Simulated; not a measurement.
# SiF6Au2, PBE: a self-consistent calculation at fixed positions

Program: an electronic-structure code (development build), plane waves with its own PAW datasets. The cell is a known structure type with other elements put in, then strained and with its atoms displaced. It was generated, and needn't be a real material.

## Input

Lengths are in Å, energies in eV and positions fractional. Keys for the starting density, mixing and convergence are left out.

```yaml
crystal:
  lattice:
    - [6.134324, 0.022133, 0.078771]
    - [-3.047994, 5.36916, -0.042265]
    - [0.065233, -0.002753, 5.154783]
  atoms:
    - { symbol: Si, position: [0.98729, 0.994119, 0.002892] }
    - { symbol: F, position: [0.119656, 0.840414, 0.159575] }
    - { symbol: F, position: [0.12692, 0.281659, 0.210964] }
    - { symbol: F, position: [0.733542, 0.864362, 0.200553] }
    - { symbol: F, position: [0.8737, 0.132439, 0.792682] }
    - { symbol: F, position: [0.252637, 0.126554, 0.808694] }
    - { symbol: F, position: [0.880485, 0.737723, 0.788351] }
    - { symbol: Au, position: [0.34317, 0.673757, 0.243925] }
    - { symbol: Au, position: [0.665757, 0.329164, 0.759525] }
kpoints:
  mp_grid: { grid: [4, 4, 4], shift: [0.5, 0.0, 0.0] }
magnetization:
  spin_polarized: false
scf:
  occupations: { method: fermi_dirac }
  lower_state_search: "off"
hamiltonian:
  pseudopotentials: { kind: paw }
  xc: pbe
basis:
  ecutwfc: 420
```

## Result

- Free energy: -31782.8041 eV per cell, -3531.4227 eV per atom (its zero depends on the PAW datasets)
- Energy extrapolated to zero smearing: -31782.8029 eV per cell
- Valence electrons: 84
- k-points at the start of the run: 32
- Spin: not polarised

Electrons near each atom are the smooth valence density's integral over a sphere (radii in Å: Si 1.40, F 0.96, Au 1.40). The spheres may overlap, only waves up to 11 Å⁻¹ are summed, and the values aren't ionic charges.

| Atom | Electrons |
|---|---|
| Si 1 | 6.57 |
| F 2 | 6.78 |
| F 3 | 6.72 |
| F 4 | 6.80 |
| F 5 | 6.76 |
| F 6 | 6.77 |
| F 7 | 6.76 |
| Au 8 | 17.72 |
| Au 9 | 17.61 |

Long-wave Fourier components of the smooth valence density, as its integral over the cell times exp(-iG·r), in electrons:

| h k l | d, Å | Re | Im |
|---|---|---|---|
| 0 1 0 | 5.380 | 2.24 | 1.25 |
| 1 0 0 | 5.345 | 3.28 | 0.54 |
| 1 -1 0 | 5.312 | 1.49 | 0.88 |
| 0 0 1 | 5.154 | 16.4 | 0.66 |
| 1 0 1 | 3.751 | -21.8 | 0.60 |
| 1 -1 1 | 3.741 | 34.9 | -1.34 |
| 0 1 -1 | 3.724 | -23.6 | -0.64 |
| 0 1 1 | 3.719 | 35.1 | 2.98 |
| 1 0 -1 | 3.670 | 33.2 | -2.78 |
| 1 -1 -1 | 3.658 | -25.7 | -2.45 |
| 1 1 0 | 3.106 | 18.7 | 0.47 |
| 1 -2 0 | 3.086 | 16.9 | 0.06 |
| 2 -1 0 | 3.066 | 18.8 | -1.02 |
| 0 2 0 | 2.690 | -24.7 | 1.00 |

This state isn't known to be the ground state.
